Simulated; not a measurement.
# F12Sb2Mn, PBE: a self-consistent calculation at fixed positions

Program: an electronic-structure code (development build), plane waves with its own PAW datasets. The cell is disordered. It was generated, and needn't be a real material.

## Input

Lengths are in Å, energies in eV and positions fractional. Keys for the starting density, mixing and convergence are left out.

```yaml
crystal:
  lattice:
    - [5.883456, -0.117915, 0.111156]
    - [1.032927, 5.140266, 1.212793]
    - [-0.797464, -1.478697, 7.043474]
  atoms:
    - { symbol: F, position: [0.644537, 0.97996, 0.717999] }
    - { symbol: F, position: [0.801933, 0.98045, 0.988657] }
    - { symbol: F, position: [0.176137, 0.137657, 0.327024] }
    - { symbol: F, position: [0.976211, 0.044933, 0.612272] }
    - { symbol: Sb, position: [0.325428, 0.011011, 0.980547] }
    - { symbol: Sb, position: [0.539145, 0.734084, 0.398317] }
    - { symbol: F, position: [0.307759, 0.137663, 0.606966] }
    - { symbol: F, position: [0.726397, 0.11672, 0.252511] }
    - { symbol: Mn, position: [0.759617, 0.487307, 0.001848] }
    - { symbol: F, position: [0.006311, 0.823121, 0.329737] }
    - { symbol: F, position: [0.303902, 0.506931, 0.880058] }
    - { symbol: F, position: [0.206158, 0.583819, 0.150811] }
    - { symbol: F, position: [0.003028, 0.761103, 0.805159] }
    - { symbol: F, position: [0.036223, 0.396531, 0.704939] }
    - { symbol: F, position: [0.695476, 0.33684, 0.637298] }
kpoints:
  mp_grid: { grid: [3, 4, 3], shift: [0.5, 0.0, 0.5] }
magnetization:
  spin_polarized: false
scf:
  occupations: { method: fermi_dirac }
  lower_state_search: "off"
hamiltonian:
  pseudopotentials: { kind: paw }
  xc: pbe
basis:
  ecutwfc: 420
```

## Result

- Free energy: -26534.9055 eV per cell, -1768.9937 eV per atom (its zero depends on the PAW datasets)
- Energy extrapolated to zero smearing: -26534.4539 eV per cell
- Valence electrons: 129
- k-points at the start of the run: 19
- Spin: not polarised

Electrons near each atom are the smooth valence density's integral over a sphere (radii in Å: F 0.96, Sb 1.40, Mn 1.40). The spheres may overlap, only waves up to 11 Å⁻¹ are summed, and the values aren't ionic charges.

| Atom | Electrons |
|---|---|
| F 1 | 6.48 |
| F 2 | 6.51 |
| F 3 | 6.49 |
| F 4 | 6.39 |
| Sb 5 | 12.34 |
| Sb 6 | 12.35 |
| F 7 | 6.45 |
| F 8 | 6.50 |
| Mn 9 | 13.38 |
| F 10 | 6.44 |
| F 11 | 6.51 |
| F 12 | 6.51 |
| F 13 | 6.46 |
| F 14 | 6.42 |
| F 15 | 6.48 |

Long-wave Fourier components of the smooth valence density, as the integral over the cell of the density times exp(-iG·r), in electrons:

| h k l | d, Å | Re | Im |
|---|---|---|---|
| 0 0 1 | 7.212 | 9.42 | 7.61 |
| 1 0 0 | 5.769 | 4.40 | 3.76 |
| 0 1 0 | 5.296 | 12.9 | 1.89 |
| 1 0 -1 | 4.716 | 3.22 | -4.77 |
| 1 0 1 | 4.320 | -1.21 | 5.25 |
| 0 1 1 | 4.308 | 0.02 | 1.18 |
| 1 1 0 | 4.301 | -0.94 | -5.25 |
| 0 1 -1 | 4.231 | -20.7 | 6.04 |
| 1 1 -1 | 3.781 | 2.79 | 13.1 |
| 1 1 1 | 3.613 | -6.06 | -1.11 |
| 0 0 2 | 3.606 | 1.91 | 3.55 |
| 1 -1 0 | 3.596 | -0.46 | -2.45 |
| 1 -1 -1 | 3.310 | -16.4 | -6.79 |
| 1 0 -2 | 3.189 | -18.9 | 7.97 |

This state isn't known to be the ground state. Spin polarisation was switched off, and a magnetic state may lie much lower.
